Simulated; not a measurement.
# Li2, PBE: a self-consistent calculation at fixed positions

Program: an electronic-structure code (development build), plane waves with its own PAW datasets. The system is an isolated atom, molecule or cluster in a periodic box.

## Input

Lengths are in Å, energies in eV and positions fractional. Keys for the starting density, mixing and convergence are left out.

```yaml
crystal:
  lattice:
    - [5.438537, 0.0, 0.0]
    - [0.0, 11.027972, 0.0]
    - [0.0, 0.0, 9.728338]
  atoms:
    - { symbol: Li, position: [0.498282, 0.684738, 0.845899] }
    - { symbol: Li, position: [0.501248, 0.545291, 0.630832] }
kpoints:
  mp_grid: { grid: [1, 1, 1], shift: [0.0, 0.0, 0.0] }
magnetization:
  spin_polarized: false
scf:
  occupations: { method: fermi_dirac }
  lower_state_search: "off"
hamiltonian:
  pseudopotentials: { kind: paw }
  xc: pbe
basis:
  ecutwfc: 420
```

## Result

- Free energy: -407.6686 eV per cell, -203.8343 eV per atom (its zero depends on the PAW datasets)
- Energy extrapolated to zero smearing: -407.6680 eV per cell
- Valence electrons: 6
- k-points at the start of the run: 1
- Spin: not polarised

Electrons near each atom are the smooth valence density's integral over a sphere (radii in Å: Li 1.40). The spheres may overlap, only waves up to 11 Å⁻¹ are summed, and the values aren't ionic charges.

| Atom | Electrons |
|---|---|
| Li 1 | 2.27 |
| Li 2 | 2.27 |

Long-wave Fourier components of the smooth valence density, as its integral over the cell times exp(-iG·r), in electrons:

| h k l | d, Å | Re | Im |
|---|---|---|---|
| 0 1 0 | 11.028 | -3.83 | 3.38 |
| 0 0 1 | 9.728 | -0.32 | 4.41 |
| 0 1 1 | 7.295 | -1.63 | -2.14 |
| 0 1 -1 | 7.295 | 3.52 | 3.45 |
| 0 2 0 | 5.514 | 0.40 | -3.17 |
| 1 0 0 | 5.439 | -4.38 | -0.01 |
| 1 1 0 | 4.878 | 2.92 | -2.57 |
| 1 -1 0 | 4.878 | 2.89 | 2.56 |
| 0 0 2 | 4.864 | -1.32 | -0.19 |
| 0 2 1 | 4.797 | 0.53 | 0.11 |
| 0 2 -1 | 4.797 | -4.30 | -0.23 |
| 1 0 1 | 4.747 | 0.25 | -3.38 |
| 1 0 -1 | 4.747 | 0.24 | 3.33 |
| 0 1 2 | 4.450 | -0.37 | 0.24 |

This state isn't known to be the ground state.
